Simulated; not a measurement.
# Sn2PrCu2, a composed functional: a self-consistent calculation at fixed positions

Program: an electronic-structure code (development build), plane waves with its own PAW datasets. The cell is a known structure type with other elements put in, at an estimated volume. It was generated, and needn't be a real material.

## Input

Lengths are in Å, energies in eV and positions fractional. Keys for the starting density, mixing and convergence are left out.

```yaml
crystal:
  lattice:
    - [0.0, 4.491759, 0.0]
    - [4.491759, 0.0, 0.0]
    - [2.245879, 2.245879, -5.136771]
  atoms:
    - { symbol: Sn, position: [0.375, 0.375, 0.25] }
    - { symbol: Sn, position: [0.625, 0.625, 0.75] }
    - { symbol: Pr, position: [0.0, 0.0, 0.0] }
    - { symbol: Cu, position: [0.75, 0.25, 0.5] }
    - { symbol: Cu, position: [0.25, 0.75, 0.5] }
kpoints:
  mp_grid: { grid: [5, 5, 4], shift: [0.5, 0.5, 0.5] }
magnetization:
  spin_polarized: false
scf:
  occupations: { method: fermi_dirac }
  lower_state_search: standard
hamiltonian:
  pseudopotentials: { kind: paw }
  xc: { exchange: r2scan, correlation: pbesol }
basis:
  ecutwfc: 500
```

## Result

- Free energy: -32326.7446 eV per cell, -6465.3489 eV per atom (its zero depends on the PAW datasets)
- Energy extrapolated to zero smearing: -32326.5744 eV per cell
- Valence electrons: 79
- k-points at the start of the run: 30
- Spin: not polarised

Electrons near each atom are the smooth valence density's integral over a sphere (radii in Å: Sn 1.40, Pr 1.40, Cu 1.40). The spheres may overlap, only waves up to 11 Å⁻¹ are summed, and the values aren't ionic charges.

| Atom | Electrons |
|---|---|
| Sn 1 | 12.61 |
| Sn 2 | 12.61 |
| Pr 3 | 10.28 |
| Cu 4 | 18.66 |
| Cu 5 | 18.66 |

Long-wave Fourier components of the smooth valence density, as its integral over the cell times exp(-iG·r), in electrons:

| h k l | d, Å | Re | Im |
|---|---|---|---|
| 0 0 1 | 5.137 | -25.1 | 0.00 |
| 0 1 0 | 4.116 | -6.57 | 0.00 |
| 0 1 1 | 4.116 | -6.57 | 0.00 |
| 1 0 0 | 4.116 | -6.57 | 0.00 |
| 1 0 1 | 4.116 | -6.57 | 0.00 |
| 1 1 1 | 3.176 | -6.89 | 0.00 |
| 1 -1 0 | 3.176 | -6.89 | 0.00 |
| 0 1 2 | 2.723 | 15.4 | 0.00 |
| 0 1 -1 | 2.723 | 15.4 | 0.00 |
| 1 0 2 | 2.723 | 15.4 | 0.00 |
| 1 0 -1 | 2.723 | 15.4 | 0.00 |
| 1 1 0 | 2.701 | 32.5 | 0.00 |
| 1 -1 1 | 2.701 | 32.5 | 0.00 |
| 1 -1 -1 | 2.701 | 32.5 | 0.00 |

This state isn't known to be the ground state.
